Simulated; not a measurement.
# Mn4Co4Si4, a composed functional: a self-consistent calculation at fixed positions

Program: an electronic-structure code (development build), plane waves with its own PAW datasets. The cell is strained, with displaced atoms. It was generated, and needn't be a real material.

## Input

Lengths are in Å, energies in eV and positions fractional. Keys for the starting density, mixing and convergence are left out.

```yaml
crystal:
  lattice:
    - [5.781831, 0.009396, 0.034586]
    - [0.005916, 3.614877, 0.007791]
    - [0.040482, 0.014481, 6.677388]
  atoms:
    - { symbol: Mn, position: [0.989911, 0.256712, 0.175832] }
    - { symbol: Mn, position: [0.520053, 0.764483, 0.679202] }
    - { symbol: Mn, position: [0.471221, 0.246647, 0.325005] }
    - { symbol: Mn, position: [0.027181, 0.757112, 0.832304] }
    - { symbol: Co, position: [0.179631, 0.251216, 0.559561] }
    - { symbol: Co, position: [0.317403, 0.753746, 0.079402] }
    - { symbol: Co, position: [0.693256, 0.225875, 0.931468] }
    - { symbol: Co, position: [0.820042, 0.777734, 0.44365] }
    - { symbol: Si, position: [0.784322, 0.245008, 0.623603] }
    - { symbol: Si, position: [0.727742, 0.73775, 0.115207] }
    - { symbol: Si, position: [0.273551, 0.25616, 0.86933] }
    - { symbol: Si, position: [0.240881, 0.755039, 0.39106] }
kpoints:
  mp_grid: { grid: [3, 5, 3], shift: [0.0, 0.5, 0.0] }
magnetization:
  spin_polarized: false
scf:
  occupations: { method: fermi_dirac }
  lower_state_search: "off"
hamiltonian:
  pseudopotentials: { kind: paw }
  xc: { exchange: r2scan, correlation: pbe }
basis:
  ecutwfc: 500
```

## Result

- Free energy: -38691.3124 eV per cell, -3224.2760 eV per atom (its zero depends on the PAW datasets)
- Energy extrapolated to zero smearing: -38691.0266 eV per cell
- Valence electrons: 144
- k-points at the start of the run: 23
- Spin: not polarised

Electrons near each atom are the smooth valence density's integral over a sphere (radii in Å: Mn 1.40, Co 1.39, Si 1.40). The spheres may overlap, only waves up to 11 Å⁻¹ are summed, and the values aren't ionic charges.

| Atom | Electrons |
|---|---|
| Mn 1 | 14.73 |
| Mn 2 | 14.80 |
| Mn 3 | 14.87 |
| Mn 4 | 14.84 |
| Co 5 | 17.59 |
| Co 6 | 17.36 |
| Co 7 | 17.45 |
| Co 8 | 17.35 |
| Si 9 | 4.37 |
| Si 10 | 4.15 |
| Si 11 | 4.18 |
| Si 12 | 4.50 |

Long-wave Fourier components of the smooth valence density, as the integral over the cell of the density times exp(-iG·r), in electrons:

| h k l | d, Å | Re | Im |
|---|---|---|---|
| 0 0 1 | 6.677 | -0.66 | -0.41 |
| 1 0 0 | 5.782 | 1.53 | -1.82 |
| 1 0 1 | 4.397 | -3.31 | 1.07 |
| 1 0 -1 | 4.345 | 3.55 | 0.20 |
| 0 1 0 | 3.615 | 5.96 | -0.11 |
| 0 0 2 | 3.338 | 10.4 | -0.53 |
| 0 1 1 | 3.185 | -14.6 | 2.02 |
| 0 1 -1 | 3.173 | 13.3 | -0.82 |
| 1 1 0 | 3.070 | -1.24 | 2.28 |
| 1 -1 0 | 3.061 | -0.83 | 4.90 |
| 1 0 2 | 2.906 | -21.4 | 3.45 |
| 2 0 0 | 2.891 | 1.76 | 0.42 |
| 1 0 -2 | 2.876 | 28.3 | 1.70 |
| 1 1 1 | 2.800 | 38.7 | -0.80 |

This state isn't known to be the ground state. Spin polarisation was switched off, and a magnetic state may lie much lower.
